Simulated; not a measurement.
# CdMg6, a composed functional: a self-consistent calculation at fixed positions

Program: an electronic-structure code (development build), plane waves with its own PAW datasets. The cell is a crystal's, with a point defect. It was generated, and needn't be a real material.

## Input

Lengths are in Å, energies in eV and positions fractional. Keys for the starting density, mixing and convergence are left out.

```yaml
crystal:
  lattice:
    - [6.29417, 0.007872, 0.003006]
    - [-3.140267, 5.486175, 0.00541]
    - [0.002416, 0.006415, 5.103498]
  atoms:
    - { symbol: Cd, position: [0.309581, 0.649568, 0.26002] }
    - { symbol: Mg, position: [0.838779, 0.636636, 0.275301] }
    - { symbol: Mg, position: [0.155056, 0.799268, 0.77284] }
    - { symbol: Mg, position: [0.341383, 0.117052, 0.222719] }
    - { symbol: Mg, position: [0.133461, 0.337389, 0.778007] }
    - { symbol: Mg, position: [0.873407, 0.255143, 0.181619] }
    - { symbol: Mg, position: [0.677635, 0.851034, 0.765003] }
kpoints:
  mp_grid: { grid: [4, 4, 4], shift: [0.5, 0.5, 0.5] }
magnetization:
  spin_polarized: false
scf:
  occupations: { method: fermi_dirac }
  lower_state_search: "off"
hamiltonian:
  pseudopotentials: { kind: paw }
  xc: { exchange: r2scan, correlation: pbe }
basis:
  ecutwfc: 500
```

## Result

- Free energy: -19824.1261 eV per cell, -2832.0180 eV per atom (its zero depends on the PAW datasets)
- Energy extrapolated to zero smearing: -19824.0830 eV per cell
- Valence electrons: 80
- k-points at the start of the run: 32
- Spin: not polarised

Electrons near each atom are the smooth valence density's integral over a sphere (radii in Å: Cd 1.40, Mg 1.40). The spheres may overlap, only waves up to 11 Å⁻¹ are summed, and the values aren't ionic charges.

| Atom | Electrons |
|---|---|
| Cd 1 | 18.80 |
| Mg 2 | 8.87 |
| Mg 3 | 8.87 |
| Mg 4 | 8.80 |
| Mg 5 | 8.88 |
| Mg 6 | 9.00 |
| Mg 7 | 8.77 |

Long-wave Fourier components of the smooth valence density, as its integral over the cell times exp(-iG·r), in electrons:

| h k l | d, Å | Re | Im |
|---|---|---|---|
| 0 1 0 | 5.490 | -6.59 | 14.0 |
| 1 0 0 | 5.466 | 6.52 | -15.8 |
| 1 -1 0 | 5.455 | -10.7 | 12.9 |
| 0 0 1 | 5.104 | 6.19 | -16.4 |
| 0 1 1 | 3.743 | 1.32 | 6.16 |
| 1 0 1 | 3.734 | -1.58 | 6.54 |
| 0 1 -1 | 3.733 | 3.31 | -16.9 |
| 1 -1 -1 | 3.728 | 3.27 | -8.54 |
| 1 0 -1 | 3.727 | 6.55 | -6.98 |
| 1 -1 1 | 3.726 | -7.22 | 13.2 |
| 1 1 0 | 3.167 | -2.73 | -2.63 |
| 1 -2 0 | 3.161 | 1.73 | -6.27 |
| 2 -1 0 | 3.147 | -0.91 | 7.13 |
| 0 2 0 | 2.745 | -21.4 | -8.45 |

This state isn't known to be the ground state.
